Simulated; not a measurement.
# Eu2S2, PBE: a self-consistent calculation at fixed positions

Program: an electronic-structure code (development build), plane waves with its own PAW datasets. The cell matches entry 1010394 of the Crystallography Open Database, at 1.011 times its volume per atom.

## Input

Lengths are in Å, energies in eV and positions fractional. Keys for the starting density, mixing and convergence are left out.

```yaml
crystal:
  lattice:
    - [0.0, 5.97908856, 5.97908856]
    - [2.98954428, 0.0, 2.98954428]
    - [2.98954428, 2.98954428, 0.0]
  atoms:
    - { symbol: Eu, position: [0.0, 0.0, 0.0], spin: 7.0 }
    - { symbol: Eu, position: [0.5, 0.0, 0.0], spin: 7.0 }
    - { symbol: S, position: [0.25, 0.5, 0.5] }
    - { symbol: S, position: [0.75, 0.5, 0.5] }
kpoints:
  mp_grid: { grid: [3, 5, 5], shift: [0.5, 0.5, 0.5] }
magnetization:
  spin_polarized: true
scf:
  occupations: { method: fermi_dirac }
  lower_state_search: "off"
hamiltonian:
  pseudopotentials: { kind: paw }
  xc: pbe
basis:
  ecutwfc: 420
```

## Result

- Free energy: -19345.7969 eV per cell, -4836.4492 eV per atom (its zero depends on the PAW datasets)
- Energy extrapolated to zero smearing: -19345.7476 eV per cell
- Valence electrons: 46
- k-points at the start of the run: 24
- Spin: collinear
- Total spin moment of the cell: about 13.9 μB

Electrons near each atom are the smooth valence density's integral over a sphere (radii in Å: Eu 1.40, S 1.32). The spheres may overlap, only waves up to 11 Å⁻¹ are summed, and the values aren't ionic charges. The spin moments are the program's own, from other spheres that don't overlap.

| Atom | Electrons | Spin moment, μB |
|---|---|---|
| Eu 1 | 14.78 | 6.75 |
| Eu 2 | 14.78 | 6.75 |
| S 3 | 5.36 | -0.06 |
| S 4 | 5.36 | -0.06 |

Long-wave Fourier components of the smooth valence density, as its integral over the cell times exp(-iG·r), in electrons:

| h k l | d, Å | Re | Im |
|---|---|---|---|
| 0 0 1 | 3.452 | 15.1 | 0.00 |
| 0 1 0 | 3.452 | 15.1 | 0.00 |
| 2 0 0 | 3.452 | 15.1 | 0.00 |
| 2 1 1 | 3.452 | 15.1 | 0.00 |
| 0 1 1 | 2.990 | 24.8 | 0.00 |
| 2 0 1 | 2.990 | 24.8 | 0.00 |
| 2 1 0 | 2.990 | 24.8 | 0.00 |
| 2 2 1 | 2.114 | 15.1 | 0.00 |
| 4 1 1 | 2.114 | 15.1 | 0.00 |
| 0 1 -1 | 2.114 | 15.1 | 0.00 |
| 2 0 -1 | 2.114 | 15.1 | 0.00 |
| 2 1 2 | 2.114 | 15.1 | 0.00 |
| 2 -1 0 | 2.114 | 15.1 | 0.00 |
| 0 1 2 | 1.803 | 9.32 | 0.00 |

This state isn't known to be the ground state.
